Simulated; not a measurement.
# Tl2, PBE: a self-consistent calculation at fixed positions

Program: an electronic-structure code (development build), plane waves with its own PAW datasets. The cell matches entry 1540304 of the Crystallography Open Database, at 1.023 times its volume per atom.

## Input

Lengths are in Å, energies in eV and positions fractional. Keys for the starting density, mixing and convergence are left out.

```yaml
crystal:
  lattice:
    - [3.47613171, 0.0, 0.0]
    - [-1.73806585, 3.01041712, 0.0]
    - [0.0, 0.0, 5.5561072]
  atoms:
    - { symbol: Tl, position: [0.3333, 0.6667, 0.25] }
    - { symbol: Tl, position: [0.6666, 0.3333, 0.75] }
kpoints:
  mp_grid: { grid: [6, 6, 3], shift: [0.0, 0.0, 0.0] }
magnetization:
  spin_polarized: false
scf:
  occupations: { method: cold, width: 0.0704 }
  lower_state_search: "off"
hamiltonian:
  pseudopotentials: { kind: paw }
  xc: pbe
basis:
  ecutwfc: 420
```

## Result

- Free energy: -22888.2236 eV per cell, -11444.1118 eV per atom (its zero depends on the PAW datasets)
- Energy extrapolated to zero smearing: -22888.2216 eV per cell
- Valence electrons: 26
- k-points at the start of the run: 26
- Spin: not polarised

Electrons near each atom are the smooth valence density's integral over a sphere (radii in Å: Tl 1.40). The spheres may overlap, only waves up to 11 Å⁻¹ are summed, and the values aren't ionic charges.

| Atom | Electrons |
|---|---|
| Tl 1 | 11.24 |
| Tl 2 | 11.24 |

Long-wave Fourier components of the smooth valence density, as its integral over the cell times exp(-iG·r), in electrons:

| h k l | d, Å | Re | Im |
|---|---|---|---|
| 1 0 0 | 3.010 | -6.92 | 0.00 |
| 1 -1 0 | 3.010 | -6.92 | 0.00 |
| 0 1 0 | 3.010 | -6.91 | 0.00 |
| 0 0 2 | 2.778 | -12.6 | 0.00 |
| 1 0 1 | 2.647 | -10.3 | 0.00 |
| 1 0 -1 | 2.647 | 10.3 | 0.00 |
| 1 -1 1 | 2.647 | 10.3 | 0.00 |
| 1 -1 -1 | 2.647 | -10.3 | 0.00 |
| 0 1 1 | 2.647 | 10.3 | 0.00 |
| 0 1 -1 | 2.647 | -10.3 | 0.00 |
| 1 0 2 | 2.042 | 3.97 | 0.00 |
| 1 0 -2 | 2.042 | 3.97 | 0.00 |
| 1 -1 2 | 2.042 | 3.97 | 0.00 |
| 1 -1 -2 | 2.042 | 3.97 | 0.00 |

This state isn't known to be the ground state.
